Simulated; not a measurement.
# SeSc, PBE0: a self-consistent calculation at fixed positions

Program: an electronic-structure code (development build), plane waves with its own PAW datasets. The cell is a known structure type with other elements put in, at an estimated volume. It was generated, and needn't be a real material.

## Input

Lengths are in Å, energies in eV and positions fractional. Keys for the starting density, mixing and convergence are left out.

```yaml
crystal:
  lattice:
    - [0.0, 2.821569, 2.821569]
    - [2.821569, 0.0, 2.821569]
    - [2.821569, 2.821569, 0.0]
  atoms:
    - { symbol: Se, position: [0.5, 0.5, 0.5] }
    - { symbol: Sc, position: [0.0, 0.0, 0.0] }
kpoints:
  mp_grid: { grid: [3, 3, 3], shift: [0, 0, 0] }
magnetization:
  spin_polarized: false
scf:
  occupations: { method: fermi_dirac }
hamiltonian:
  pseudopotentials: { kind: paw }
  xc: pbe0
basis:
  ecutwfc: 420
```

## Result

The hybrid ran on the mesh above. Its free energy and density were then corrected to a 6×6×6 mesh, by adding the change that a PBE run showed between the two meshes.

- Free energy: -7609.8334 eV per cell, -3804.9167 eV per atom (its zero depends on the PAW datasets)
- Valence electrons: 27
- k-points at the start of the run: 4
- Spin: not polarised

Electrons near each atom are the smooth valence density's integral over a sphere (radii in Å: Se 1.40, Sc 1.40). The spheres may overlap, only waves up to 11 Å⁻¹ are summed, and the values aren't ionic charges.

| Atom | Electrons |
|---|---|
| Se 1 | 15.13 |
| Sc 2 | 9.40 |

Long-wave Fourier components of the smooth valence density, as its integral over the cell times exp(-iG·r), in electrons:

| h k l | d, Å | Re | Im |
|---|---|---|---|
| 0 0 1 | 3.258 | -4.81 | 0.00 |
| 0 1 0 | 3.258 | -4.81 | 0.00 |
| 1 0 0 | 3.258 | -4.81 | 0.00 |
| 1 1 1 | 3.258 | -4.81 | 0.00 |
| 0 1 1 | 2.822 | 16.4 | 0.00 |
| 1 0 1 | 2.822 | 16.4 | 0.00 |
| 1 1 0 | 2.822 | 16.4 | 0.00 |
| 0 1 -1 | 1.995 | 11.8 | 0.00 |
| 1 0 -1 | 1.995 | 11.8 | 0.00 |
| 1 1 2 | 1.995 | 11.8 | 0.00 |
| 1 -1 0 | 1.995 | 11.8 | 0.00 |
| 1 2 1 | 1.995 | 11.8 | 0.00 |
| 2 1 1 | 1.995 | 11.8 | 0.00 |
| 0 1 2 | 1.702 | -3.32 | 0.00 |

A later search on this cell and these settings reached a state 17 meV per atom lower, so the state above isn't the ground state.
